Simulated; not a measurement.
# Tl3S4, a composed functional: a self-consistent calculation at fixed positions

Program: an electronic-structure code (development build), plane waves with its own PAW datasets. The cell is a crystal's, with a point defect. It was generated, and needn't be a real material.

## Input

Lengths are in Å, energies in eV and positions fractional. Keys for the starting density, mixing and convergence are left out.

```yaml
crystal:
  lattice:
    - [-3.720128, 3.65468, 3.219356]
    - [3.784948, -3.843802, 3.510121]
    - [3.883205, 4.00688, -3.435901]
  atoms:
    - { symbol: Tl, position: [0.717322, 0.223539, 0.479421] }
    - { symbol: Tl, position: [0.262759, 0.736435, 0.534259] }
    - { symbol: Tl, position: [0.258446, 0.203409, 0.9964] }
    - { symbol: S, position: [0.688503, 0.185458, 0.873818] }
    - { symbol: S, position: [0.194752, 0.317897, 0.526599] }
    - { symbol: S, position: [0.269012, 0.787515, 0.119735] }
    - { symbol: S, position: [0.822782, 0.673326, 0.497325] }
kpoints:
  mp_grid: { grid: [4, 4, 3], shift: [0.5, 0.0, 0.0] }
magnetization:
  spin_polarized: false
scf:
  occupations: { method: cold, width: 0.0333 }
  lower_state_search: "off"
hamiltonian:
  pseudopotentials: { kind: paw }
  xc: { exchange: { rpbe: 0.41, slater: 0.59 }, correlation: pbe }
total_charge: 2
basis:
  ecutwfc: 420
```

## Result

- Free energy: -37160.4259 eV per cell, -5308.6323 eV per atom (its zero depends on the PAW datasets)
- Energy extrapolated to zero smearing: -37160.4260 eV per cell
- Valence electrons: 61
- k-points at the start of the run: 24
- Spin: not polarised

Electrons near each atom are the smooth valence density's integral over a sphere (radii in Å: Tl 1.40, S 1.32). The spheres may overlap, only waves up to 11 Å⁻¹ are summed, and the values aren't ionic charges.

| Atom | Electrons |
|---|---|
| Tl 1 | 11.13 |
| Tl 2 | 11.21 |
| Tl 3 | 10.91 |
| S 4 | 4.88 |
| S 5 | 4.90 |
| S 6 | 4.81 |
| S 7 | 4.95 |

Long-wave Fourier components of the smooth valence density, as its integral over the cell times exp(-iG·r), in electrons:

| h k l | d, Å | Re | Im |
|---|---|---|---|
| 0 0 1 | 5.534 | -12.6 | 1.95 |
| 1 -1 0 | 5.299 | -13.8 | -3.12 |
| 0 1 -1 | 5.197 | 4.59 | -9.11 |
| 0 1 0 | 5.106 | 2.60 | -9.27 |
| 1 0 -1 | 5.000 | -1.22 | -9.45 |
| 1 0 0 | 4.911 | -2.09 | -10.4 |
| 1 -1 -1 | 3.831 | 16.2 | -3.46 |
| 1 -1 1 | 3.824 | 14.1 | -4.00 |
| 1 1 -1 | 3.360 | -10.7 | -3.74 |
| 0 1 -2 | 3.147 | -9.01 | -8.33 |
| 1 0 -2 | 3.103 | 10.1 | -5.85 |
| 0 1 1 | 3.086 | 6.64 | -6.59 |
| 1 -2 1 | 3.082 | 7.73 | 5.53 |
| 1 -2 0 | 3.064 | -1.99 | 6.02 |

This state isn't known to be the ground state.
